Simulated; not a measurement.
# Pr2As2, r2SCAN: a self-consistent calculation at fixed positions

Program: an electronic-structure code (development build), plane waves with its own PAW datasets. The cell is strained, with displaced atoms. It was generated, and needn't be a real material.

## Input

Lengths are in Å, energies in eV and positions fractional. Keys for the starting density, mixing and convergence are left out.

```yaml
crystal:
  lattice:
    - [-3.080457, 6.211648, 3.010579]
    - [3.025365, -0.050877, 3.05724]
    - [2.975809, 3.05416, -0.001321]
  atoms:
    - { symbol: Pr, position: [0.977241, 0.951325, 0.98573], spin: 2.0 }
    - { symbol: Pr, position: [0.43277, 0.355347, 0.164795], spin: -2.0 }
    - { symbol: As, position: [0.236943, 0.752377, 0.485695] }
    - { symbol: As, position: [0.715669, 0.2359, 0.432416] }
kpoints:
  mp_grid: { grid: [3, 5, 5], shift: [0.5, 0.0, 0.5] }
magnetization:
  spin_polarized: true
scf:
  occupations: { method: fermi_dirac }
hamiltonian:
  pseudopotentials: { kind: paw }
  xc: r2scan
basis:
  ecutwfc: 500
```

## Result

- Free energy: -23631.7318 eV per cell, -5907.9329 eV per atom (its zero depends on the PAW datasets)
- Energy extrapolated to zero smearing: -23631.7128 eV per cell
- Valence electrons: 56
- k-points at the start of the run: 38
- Spin: collinear
- Total spin moment of the cell: about 0.1 μB

Electrons near each atom are the smooth valence density's integral over a sphere (radii in Å: Pr 1.40, As 1.40). The spheres may overlap, only waves up to 11 Å⁻¹ are summed, and the values aren't ionic charges. The spin moments are the program's own, from other spheres that don't overlap.

| Atom | Electrons | Spin moment, μB |
|---|---|---|
| Pr 1 | 10.35 | 2.08 |
| Pr 2 | 10.59 | -1.94 |
| As 3 | 14.47 | 0.00 |
| As 4 | 14.20 | -0.01 |

Long-wave Fourier components of the smooth valence density, as its integral over the cell times exp(-iG·r), in electrons:

| h k l | d, Å | Re | Im |
|---|---|---|---|
| 1 0 0 | 7.068 | -1.05 | -3.13 |
| 0 1 0 | 3.699 | 3.64 | -3.47 |
| 1 0 1 | 3.695 | 6.00 | 7.98 |
| 0 1 1 | 3.626 | -5.30 | 2.15 |
| 1 -1 0 | 3.570 | -9.48 | -6.96 |
| 2 0 0 | 3.534 | -10.2 | 0.55 |
| 0 0 1 | 3.493 | -11.1 | -10.9 |
| 1 1 1 | 3.492 | -7.05 | -3.71 |
| 2 0 1 | 3.092 | 28.0 | 11.5 |
| 1 1 0 | 3.046 | 26.5 | 11.7 |
| 1 -1 -1 | 3.014 | 30.2 | -1.38 |
| 2 -1 0 | 2.841 | 1.52 | 0.71 |
| 2 1 1 | 2.795 | 5.66 | 3.63 |
| 1 0 -1 | 2.766 | 2.52 | -4.49 |

This state isn't known to be the ground state. An open f shell has many self-consistent states, and a run often ends in a higher one.
